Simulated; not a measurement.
# CaAu2Ge2, PBE: a self-consistent calculation at fixed positions

Program: an electronic-structure code (development build), plane waves with its own PAW datasets. The cell is a known structure type with other elements put in, at an estimated volume. It was generated, and needn't be a real material.

## Input

Lengths are in Å, energies in eV and positions fractional. Keys for the starting density, mixing and convergence are left out.

```yaml
crystal:
  lattice:
    - [0.0, 4.451966, 0.0]
    - [4.451966, 0.0, 0.0]
    - [2.225983, 2.225983, -5.163044]
  atoms:
    - { symbol: Ca, position: [0.0, 0.0, 0.0] }
    - { symbol: Au, position: [0.75, 0.25, 0.5] }
    - { symbol: Au, position: [0.25, 0.75, 0.5] }
    - { symbol: Ge, position: [0.362, 0.362, 0.276] }
    - { symbol: Ge, position: [0.638, 0.638, 0.724] }
kpoints:
  mp_grid: { grid: [5, 5, 4], shift: [0.5, 0.5, 0.0] }
magnetization:
  spin_polarized: false
scf:
  occupations: { method: gaussian, width: 0.0919 }
  lower_state_search: "off"
hamiltonian:
  pseudopotentials: { kind: paw }
  xc: pbe
basis:
  ecutwfc: 420
```

## Result

- Free energy: -36707.1725 eV per cell, -7341.4345 eV per atom (its zero depends on the PAW datasets)
- Energy extrapolated to zero smearing: -36707.1684 eV per cell
- Valence electrons: 76
- k-points at the start of the run: 33
- Spin: not polarised

Electrons near each atom are the smooth valence density's integral over a sphere (radii in Å: Ca 1.40, Au 1.40, Ge 1.40). The spheres may overlap, only waves up to 11 Å⁻¹ are summed, and the values aren't ionic charges.

| Atom | Electrons |
|---|---|
| Ca 1 | 8.34 |
| Au 2 | 18.06 |
| Au 3 | 18.06 |
| Ge 4 | 13.12 |
| Ge 5 | 13.12 |

Long-wave Fourier components of the smooth valence density, as its integral over the cell times exp(-iG·r), in electrons:

| h k l | d, Å | Re | Im |
|---|---|---|---|
| 0 0 1 | 5.163 | -28.0 | 0.00 |
| 0 1 0 | 4.088 | -7.59 | 0.00 |
| 0 1 1 | 4.088 | -7.59 | 0.00 |
| 1 0 0 | 4.088 | -7.59 | 0.00 |
| 1 0 1 | 4.088 | -7.59 | 0.00 |
| 1 1 1 | 3.148 | 1.19 | 0.00 |
| 1 -1 0 | 3.148 | 1.19 | 0.00 |
| 0 1 2 | 2.723 | 20.7 | 0.00 |
| 0 1 -1 | 2.723 | 20.7 | 0.00 |
| 1 0 2 | 2.723 | 20.7 | 0.00 |
| 1 0 -1 | 2.723 | 20.7 | 0.00 |
| 1 1 0 | 2.688 | 23.2 | 0.00 |
| 1 1 2 | 2.688 | 23.1 | 0.00 |
| 1 -1 1 | 2.688 | 23.2 | 0.00 |

This state isn't known to be the ground state.
